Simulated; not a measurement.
# TbP, PBE +U with spin-orbit coupling: a self-consistent calculation at fixed positions

Program: an electronic-structure code (development build), plane waves with its own PAW datasets. The cell is a known structure type with other elements put in, at an estimated volume, with no exact symmetry. It was generated, and needn't be a real material.

## Input

Lengths are in Å, energies in eV and positions fractional. Keys for the starting density, mixing and convergence are left out.

```yaml
crystal:
  lattice:
    - [0.0, 2.83011357, 2.83011357]
    - [2.83011357, 0.0, 2.83011357]
    - [2.83011357, 2.83011357, 0.0]
  atoms:
    - { symbol: Tb, position: [0.990716189, 0.99807738, 0.994632664] }
    - { symbol: P, position: [0.509797721, 0.486639794, 0.515391394] }
kpoints:
  mp_grid: { grid: [6, 6, 6], shift: [0.0, 0.0, 0.0] }
magnetization:
  noncollinear: true
  spin_orbit: true
scf:
  occupations: { method: gaussian, width: 0.0105 }
hamiltonian:
  pseudopotentials: { kind: paw_fr }
  xc: pbe
  hubbard:
    projectors: all-electron-ortho-atomic
    sites: [{ species: Tb, l: f, u_eff: 4.64 }]
basis:
  ecutwfc: 420
```

## Result

- Free energy: -10708.2423 eV per cell, -5354.1212 eV per atom (its zero depends on the PAW datasets)
- Energy extrapolated to zero smearing: -10708.2423 eV per cell
- Valence electrons: 24
- k-points at the start of the run: 112
- Spin: spinor wavefunctions, with every site's spin moment under 0.01 μB

Electrons near each atom are the smooth valence density's integral over a sphere (radii in Å: Tb 1.40, P 1.39). The spheres may overlap, only waves up to 11 Å⁻¹ are summed, and the values aren't ionic charges.

| Atom | Electrons |
|---|---|
| Tb 1 | 16.75 |
| P 2 | 4.65 |

Eigenvalues of the Hubbard occupation matrices (spin and orbital together):

- Tb 1 4f: 0.01 0.01 0.02 0.02 0.04 0.04 1.00 1.00 1.00 1.00 1.00 1.00 1.00 1.00

Long-wave Fourier components of the smooth valence density, as its integral over the cell times exp(-iG·r), in electrons:

| h k l | d, Å | Re | Im |
|---|---|---|---|
| 0 0 1 | 3.268 | 10.0 | 0.64 |
| 0 1 0 | 3.268 | 10.0 | -0.04 |
| 1 0 0 | 3.268 | 10.0 | 0.86 |
| 1 1 1 | 3.268 | 9.98 | 1.45 |
| 0 1 1 | 2.830 | 12.6 | 0.48 |
| 1 0 1 | 2.830 | 12.5 | 0.73 |
| 1 1 0 | 2.830 | 12.5 | 0.80 |
| 0 1 -1 | 2.001 | 7.88 | -0.11 |
| 1 0 -1 | 2.001 | 7.89 | 0.20 |
| 1 1 2 | 2.001 | 7.81 | 0.99 |
| 1 -1 0 | 2.001 | 7.88 | 0.31 |
| 1 2 1 | 2.001 | 7.84 | 0.88 |
| 2 1 1 | 2.001 | 7.79 | 1.19 |
| 0 1 2 | 1.707 | 6.03 | 0.47 |

A later search on this cell and these settings reached a lower state, so the state above isn't the ground state. An open f shell has many self-consistent states, and a run often ends in a higher one.
